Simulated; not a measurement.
# Te4Se2La2, r2SCAN50: a self-consistent calculation at fixed positions

Program: an electronic-structure code (development build), plane waves with its own PAW datasets. The cell matches entry 1536486 of the Crystallography Open Database, at 0.985 times its volume per atom.

## Input

Lengths are in Å, energies in eV and positions fractional. Keys for the starting density, mixing and convergence are left out.

```yaml
crystal:
  lattice:
    - [4.286905, 0.0, 0.0]
    - [2.143452, -12.67517, 0.0]
    - [0.0, 0.0, -4.298843]
  atoms:
    - { symbol: Te, position: [0.92836, 0.14328, 0.75] }
    - { symbol: Te, position: [0.07164, 0.85672, 0.25] }
    - { symbol: Te, position: [0.57182, 0.85636, 0.75] }
    - { symbol: Te, position: [0.42818, 0.14364, 0.25] }
    - { symbol: Se, position: [0.29663, 0.40674, 0.75] }
    - { symbol: Se, position: [0.70337, 0.59326, 0.25] }
    - { symbol: La, position: [0.17668, 0.64664, 0.75] }
    - { symbol: La, position: [0.82332, 0.35336, 0.25] }
kpoints:
  mp_grid: { grid: [3, 1, 3], shift: [0, 0, 0] }
magnetization:
  spin_polarized: false
scf:
  occupations: { method: fermi_dirac }
hamiltonian:
  pseudopotentials: { kind: paw }
  xc: r2scan50
basis:
  ecutwfc: 500
```

## Result

The hybrid ran on the mesh above. Its free energy and density were then corrected to a 4×2×4 mesh, by adding the change that an r2SCAN run showed between the two meshes.

- Free energy: -51474.0821 eV per cell, -6434.2603 eV per atom (its zero depends on the PAW datasets)
- Valence electrons: 118
- k-points at the start of the run: 4
- Spin: not polarised

Electrons near each atom are the smooth valence density's integral over a sphere (radii in Å: Te 1.40, Se 1.40, La 1.40). The spheres may overlap, only waves up to 11 Å⁻¹ are summed, and the values aren't ionic charges.

| Atom | Electrons |
|---|---|
| Te 1 | 14.05 |
| Te 2 | 14.05 |
| Te 3 | 14.05 |
| Te 4 | 14.05 |
| Se 5 | 15.19 |
| Se 6 | 15.19 |
| La 7 | 8.03 |
| La 8 | 8.03 |

Long-wave Fourier components of the smooth valence density, as the integral over the cell of the density times exp(-iG·r), in electrons:

| h k l | d, Å | Re | Im |
|---|---|---|---|
| 0 1 0 | 12.675 | -0.10 | 0.00 |
| 0 2 0 | 6.338 | -5.89 | 0.00 |
| 1 0 0 | 4.227 | -2.09 | 0.00 |
| 1 1 0 | 4.227 | -2.09 | 0.00 |
| 0 3 0 | 4.225 | -26.5 | 0.00 |
| 0 1 1 | 4.071 | 4.85 | 0.00 |
| 0 1 -1 | 4.071 | -4.85 | 0.00 |
| 1 2 0 | 3.823 | 8.63 | 0.00 |
| 1 -1 0 | 3.823 | 8.63 | 0.00 |
| 0 2 1 | 3.558 | -12.7 | 0.00 |
| 0 2 -1 | 3.558 | 12.7 | 0.00 |
| 1 3 0 | 3.274 | -16.3 | 0.00 |
| 1 -2 0 | 3.274 | -16.3 | 0.00 |
| 0 4 0 | 3.169 | -57.5 | 0.00 |

This state isn't known to be the ground state.
